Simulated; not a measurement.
# Pb2V2O6, r2SCAN +U: a self-consistent calculation at fixed positions

Program: an electronic-structure code (development build), plane waves with its own PAW datasets. The cell matches entry 4004043 of the Crystallography Open Database, at 0.973 times its volume per atom.

## Input

Lengths are in Å, energies in eV and positions fractional. Keys for the starting density, mixing and convergence are left out.

```yaml
crystal:
  lattice:
    - [3.7723299, 0.0, 0.0]
    - [0.0, 7.54465981, 0.0]
    - [0.0, 0.0, 4.65514711]
  atoms:
    - { symbol: Pb, position: [0.0, 0.0, 0.0] }
    - { symbol: Pb, position: [0.0, 0.5, 0.0] }
    - { symbol: V, position: [0.5, 0.25, 0.5674] }
    - { symbol: V, position: [0.5, 0.75, 0.5674] }
    - { symbol: O, position: [0.5, 0.25, 0.2102] }
    - { symbol: O, position: [0.5, 0.75, 0.2102] }
    - { symbol: O, position: [0.5, 0.0, 0.6915] }
    - { symbol: O, position: [0.5, 0.5, 0.6915] }
    - { symbol: O, position: [0.0, 0.25, 0.6915] }
    - { symbol: O, position: [0.0, 0.75, 0.6915] }
kpoints:
  mp_grid: { grid: [5, 3, 4], shift: [0.5, 0.0, 0.5] }
magnetization:
  spin_polarized: true
scf:
  occupations: { method: fermi_dirac }
hamiltonian:
  pseudopotentials: { kind: paw }
  xc: r2scan
  hubbard:
    projectors: all-electron-ortho-atomic
    sites: [{ species: V, l: d, u: 6.55, j: 0.5 }]
basis:
  ecutwfc: 500
```

## Result

- Free energy: -33083.4048 eV per cell, -3308.3405 eV per atom (its zero depends on the PAW datasets)
- Energy extrapolated to zero smearing: -33083.4048 eV per cell
- Valence electrons: 90
- k-points at the start of the run: 30 (the crystal's symmetry wasn't imposed)
- Spin: collinear
- Total spin moment of the cell: about 0.0 μB

Electrons near each atom are the smooth valence density's integral over a sphere (radii in Å: Pb 1.40, V 1.40, O 0.95). The spheres may overlap, only waves up to 11 Å⁻¹ are summed, and the values aren't ionic charges. The spin moments are the program's own, from other spheres that don't overlap.

| Atom | Electrons | Spin moment, μB |
|---|---|---|
| Pb 1 | 11.95 | 0.00 |
| Pb 2 | 11.95 | 0.00 |
| V 3 | 13.36 | -0.78 |
| V 4 | 13.36 | 0.78 |
| O 5 | 5.75 | 0.12 |
| O 6 | 5.75 | -0.12 |
| O 7 | 5.79 | 0.00 |
| O 8 | 5.79 | 0.00 |
| O 9 | 5.79 | 0.01 |
| O 10 | 5.79 | -0.01 |

Long-wave Fourier components of the smooth valence density, as its integral over the cell times exp(-iG·r), in electrons:

| h k l | d, Å | Re | Im |
|---|---|---|---|
| 0 0 1 | 4.655 | -3.24 | 18.0 |
| 0 2 0 | 3.772 | -10.4 | 0.00 |
| 1 0 0 | 3.772 | -10.4 | 0.00 |
| 0 2 1 | 2.931 | 27.1 | 1.99 |
| 0 2 -1 | 2.931 | 27.1 | -1.99 |
| 1 0 1 | 2.931 | 27.1 | 1.99 |
| 1 0 -1 | 2.931 | 27.1 | -1.99 |
| 1 2 0 | 2.667 | 19.5 | 0.00 |
| 1 -2 0 | 2.667 | 19.5 | 0.00 |
| 0 0 2 | 2.328 | 2.37 | -23.6 |
| 1 2 1 | 2.314 | 5.93 | -15.5 |
| 1 2 -1 | 2.314 | 5.93 | 15.5 |
| 1 -2 1 | 2.314 | 5.93 | -15.5 |
| 1 -2 -1 | 2.314 | 5.93 | 15.5 |

This state isn't known to be the ground state.
